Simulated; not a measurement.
# Ga4Na4As8K8, a composed functional: a self-consistent calculation at fixed positions

Program: an electronic-structure code (development build), plane waves with its own PAW datasets. The cell is strained, with displaced atoms. It was generated, and needn't be a real material.

## Input

Lengths are in Å, energies in eV and positions fractional. Keys for the starting density, mixing and convergence are left out.

```yaml
crystal:
  lattice:
    - [-3.386523, -7.253313, 9.737869]
    - [6.559713, 0.077005, -0.015011]
    - [3.357211, 7.424808, 3.364729]
  atoms:
    - { symbol: Ga, position: [0.398484, 0.478355, 0.401667] }
    - { symbol: Ga, position: [0.877056, 0.516179, 0.8938] }
    - { symbol: Ga, position: [0.146706, 0.487539, 0.166026] }
    - { symbol: Ga, position: [0.635343, 0.50234, 0.632957] }
    - { symbol: Na, position: [0.107834, 0.003415, 0.100644] }
    - { symbol: Na, position: [0.570966, 0.035062, 0.590583] }
    - { symbol: Na, position: [0.379892, 0.011421, 0.355726] }
    - { symbol: Na, position: [0.857837, 0.98941, 0.856575] }
    - { symbol: As, position: [0.190783, 0.574959, 0.458854] }
    - { symbol: As, position: [0.697556, 0.624112, 0.886323] }
    - { symbol: As, position: [0.301734, 0.397218, 0.117018] }
    - { symbol: As, position: [0.791027, 0.374121, 0.60124] }
    - { symbol: As, position: [0.06237, 0.846064, 0.828925] }
    - { symbol: As, position: [0.540552, 0.846845, 0.36604] }
    - { symbol: As, position: [0.455453, 0.260312, 0.656847] }
    - { symbol: As, position: [0.968684, 0.189042, 0.141036] }
    - { symbol: K, position: [0.064221, 0.312312, 0.773587] }
    - { symbol: K, position: [0.573772, 0.395394, 0.242602] }
    - { symbol: K, position: [0.410078, 0.560591, 0.764424] }
    - { symbol: K, position: [0.916213, 0.58878, 0.236147] }
    - { symbol: K, position: [0.15337, 0.991943, 0.556085] }
    - { symbol: K, position: [0.677569, 0.118347, 0.000852] }
    - { symbol: K, position: [0.360433, 0.950199, 0.969761] }
    - { symbol: K, position: [0.846, 0.927399, 0.517833] }
kpoints:
  mp_grid: { grid: [2, 3, 3], shift: [0.5, 0.5, 0.0] }
magnetization:
  spin_polarized: false
scf:
  occupations: { method: fermi_dirac }
  lower_state_search: "off"
hamiltonian:
  pseudopotentials: { kind: paw }
  xc:
    exchange: { pbe: { weight: 1.0, kappa: 0.522, mu: 0.1046 } }
    correlation: pbe
basis:
  ecutwfc: 420
```

## Result

- Free energy: -71207.7795 eV per cell, -2966.9908 eV per atom (its zero depends on the PAW datasets)
- Energy extrapolated to zero smearing: -71207.7734 eV per cell
- Valence electrons: 280
- k-points at the start of the run: 9
- Spin: not polarised

Electrons near each atom are the smooth valence density's integral over a sphere (radii in Å: Ga 1.40, Na 1.40, As 1.40, K 1.40). The spheres may overlap, only waves up to 11 Å⁻¹ are summed, and the values aren't ionic charges.

| Atom | Electrons |
|---|---|
| Ga 1 | 12.18 |
| Ga 2 | 11.89 |
| Ga 3 | 11.91 |
| Ga 4 | 12.13 |
| Na 5 | 8.45 |
| Na 6 | 8.51 |
| Na 7 | 8.48 |
| Na 8 | 8.46 |
| As 9 | 13.88 |
| As 10 | 14.11 |
| As 11 | 14.09 |
| As 12 | 14.01 |
| As 13 | 14.04 |
| As 14 | 14.09 |
| As 15 | 14.40 |
| As 16 | 14.07 |
| K 17 | 7.92 |
| K 18 | 7.87 |
| K 19 | 7.91 |
| K 20 | 7.86 |
| K 21 | 7.92 |
| K 22 | 7.88 |
| K 23 | 7.87 |
| K 24 | 7.86 |

Long-wave Fourier components of the smooth valence density, as its integral over the cell times exp(-iG·r), in electrons:

| h k l | d, Å | Re | Im |
|---|---|---|---|
| 1 0 0 | 11.847 | -3.47 | -1.46 |
| 0 0 1 | 7.941 | -4.83 | 10.9 |
| 1 0 -1 | 7.340 | 80.6 | 0.93 |
| 1 -1 -1 | 6.041 | -30.5 | -9.49 |
| 1 0 1 | 6.041 | 4.66 | 5.22 |
| 0 1 0 | 5.936 | -31.7 | -12.7 |
| 2 0 0 | 5.923 | 12.1 | -1.38 |
| 0 1 1 | 5.776 | 0.88 | -0.85 |
| 1 -1 0 | 5.752 | 10.7 | -5.06 |
| 2 0 -1 | 5.306 | -7.57 | 10.5 |
| 2 -1 -1 | 5.058 | 6.53 | 4.01 |
| 1 1 0 | 4.952 | 7.27 | 4.33 |
| 2 -1 0 | 4.646 | 14.2 | 1.05 |
| 1 1 1 | 4.623 | 2.22 | 4.94 |

This state isn't known to be the ground state.
